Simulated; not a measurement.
# IPb, a composed functional: a self-consistent calculation at fixed positions

Program: an electronic-structure code (development build), plane waves with its own PAW datasets. The cell is a known structure type with other elements put in, then strained and with its atoms displaced. It was generated, and needn't be a real material.

## Input

Lengths are in Å, energies in eV and positions fractional. Keys for the starting density, mixing and convergence are left out.

```yaml
crystal:
  lattice:
    - [0.009297, 3.150974, 3.300598]
    - [3.378276, -0.038318, 3.348213]
    - [3.320912, 3.141224, 0.019047]
  atoms:
    - { symbol: I, position: [0.472325, 0.520159, 0.485767] }
    - { symbol: Pb, position: [0.013272, 0.045704, 0.941217] }
kpoints:
  mp_grid: { grid: [5, 5, 5], shift: [0.0, 0.5, 0.0] }
magnetization:
  spin_polarized: false
scf:
  occupations: { method: fermi_dirac }
  lower_state_search: "off"
hamiltonian:
  pseudopotentials: { kind: paw }
  xc: { exchange: { rpw86: 0.78, rpbe: 0.22 }, correlation: lyp }
basis:
  ecutwfc: 420
```

## Result

- Free energy: -19511.6321 eV per cell, -9755.8160 eV per atom (its zero depends on the PAW datasets)
- Energy extrapolated to zero smearing: -19511.6060 eV per cell
- Valence electrons: 31
- k-points at the start of the run: 63
- Spin: not polarised

Electrons near each atom are the smooth valence density's integral over a sphere (radii in Å: I 1.40, Pb 1.40). The spheres may overlap, only waves up to 11 Å⁻¹ are summed, and the values aren't ionic charges.

| Atom | Electrons |
|---|---|
| I 1 | 15.12 |
| Pb 2 | 11.95 |

Long-wave Fourier components of the smooth valence density, as its integral over the cell times exp(-iG·r), in electrons:

| h k l | d, Å | Re | Im |
|---|---|---|---|
| 0 1 0 | 3.833 | -3.12 | -1.08 |
| 1 1 1 | 3.772 | -2.76 | -1.64 |
| 1 0 0 | 3.761 | -2.72 | -2.82 |
| 0 0 1 | 3.746 | -3.42 | 2.19 |
| 0 1 1 | 3.344 | 19.2 | 0.26 |
| 1 1 0 | 3.314 | 18.6 | -2.44 |
| 1 0 1 | 3.165 | 17.8 | 4.98 |
| 1 2 1 | 2.378 | 13.4 | -1.51 |
| 1 0 -1 | 2.331 | 12.7 | -1.72 |
| 1 -1 0 | 2.316 | 12.7 | 3.40 |
| 0 1 -1 | 2.299 | 11.8 | -4.92 |
| 1 1 2 | 2.282 | 12.4 | 3.61 |
| 2 1 1 | 2.279 | 12.5 | 1.89 |
| 0 2 1 | 2.026 | -2.23 | 0.17 |

This state isn't known to be the ground state.
